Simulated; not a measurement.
# Ag4Yb4, r2SCAN: a self-consistent calculation at fixed positions

Program: an electronic-structure code (development build), plane waves with its own PAW datasets. The cell is strained, with displaced atoms. It was generated, and needn't be a real material.

## Input

Lengths are in Å, energies in eV and positions fractional. Keys for the starting density, mixing and convergence are left out.

```yaml
crystal:
  lattice:
    - [7.581242, -0.026049, -0.045883]
    - [-0.016028, 4.629723, 0.016824]
    - [-0.036458, 0.021728, 6.037587]
  atoms:
    - { symbol: Ag, position: [0.055322, 0.250807, 0.610748] }
    - { symbol: Ag, position: [0.461926, 0.75729, 0.100767] }
    - { symbol: Ag, position: [0.542426, 0.245776, 0.903409] }
    - { symbol: Ag, position: [0.972583, 0.755964, 0.397791] }
    - { symbol: Yb, position: [0.172369, 0.252975, 0.141934] }
    - { symbol: Yb, position: [0.333574, 0.760065, 0.641595] }
    - { symbol: Yb, position: [0.662949, 0.241529, 0.352562] }
    - { symbol: Yb, position: [0.833087, 0.74537, 0.848438] }
kpoints:
  mp_grid: { grid: [3, 4, 3], shift: [0.5, 0.0, 0.0] }
magnetization:
  spin_polarized: false
scf:
  occupations: { method: fermi_dirac }
  lower_state_search: standard
hamiltonian:
  pseudopotentials: { kind: paw }
  xc: r2scan
basis:
  ecutwfc: 500
```

## Result

- Free energy: -85641.5187 eV per cell, -10705.1898 eV per atom (its zero depends on the PAW datasets)
- Energy extrapolated to zero smearing: -85641.3170 eV per cell
- Valence electrons: 172
- k-points at the start of the run: 19
- Spin: not polarised

Electrons near each atom are the smooth valence density's integral over a sphere (radii in Å: Ag 1.40, Yb 1.40). The spheres may overlap, only waves up to 11 Å⁻¹ are summed, and the values aren't ionic charges.

| Atom | Electrons |
|---|---|
| Ag 1 | 18.19 |
| Ag 2 | 18.21 |
| Ag 3 | 18.22 |
| Ag 4 | 18.18 |
| Yb 5 | 21.96 |
| Yb 6 | 21.97 |
| Yb 7 | 21.96 |
| Yb 8 | 21.95 |

Long-wave Fourier components of the smooth valence density, as its integral over the cell times exp(-iG·r), in electrons:

| h k l | d, Å | Re | Im |
|---|---|---|---|
| 1 0 0 | 7.581 | -1.40 | -3.16 |
| 0 0 1 | 6.037 | 0.53 | 0.65 |
| 1 0 -1 | 4.750 | -24.8 | 0.02 |
| 1 0 1 | 4.695 | -25.3 | 3.94 |
| 0 1 0 | 4.630 | 3.03 | -0.03 |
| 1 -1 0 | 3.963 | -1.32 | -1.77 |
| 1 1 0 | 3.939 | -2.91 | 1.22 |
| 2 0 0 | 3.790 | 13.1 | -4.84 |
| 0 1 1 | 3.687 | -24.6 | -2.70 |
| 0 1 -1 | 3.661 | 21.8 | -1.52 |
| 1 -1 -1 | 3.332 | 24.7 | -0.90 |
| 1 1 -1 | 3.299 | -29.8 | 1.36 |
| 1 1 1 | 3.299 | -23.1 | -3.13 |
| 1 -1 1 | 3.294 | 25.3 | 2.35 |

This state isn't known to be the ground state.
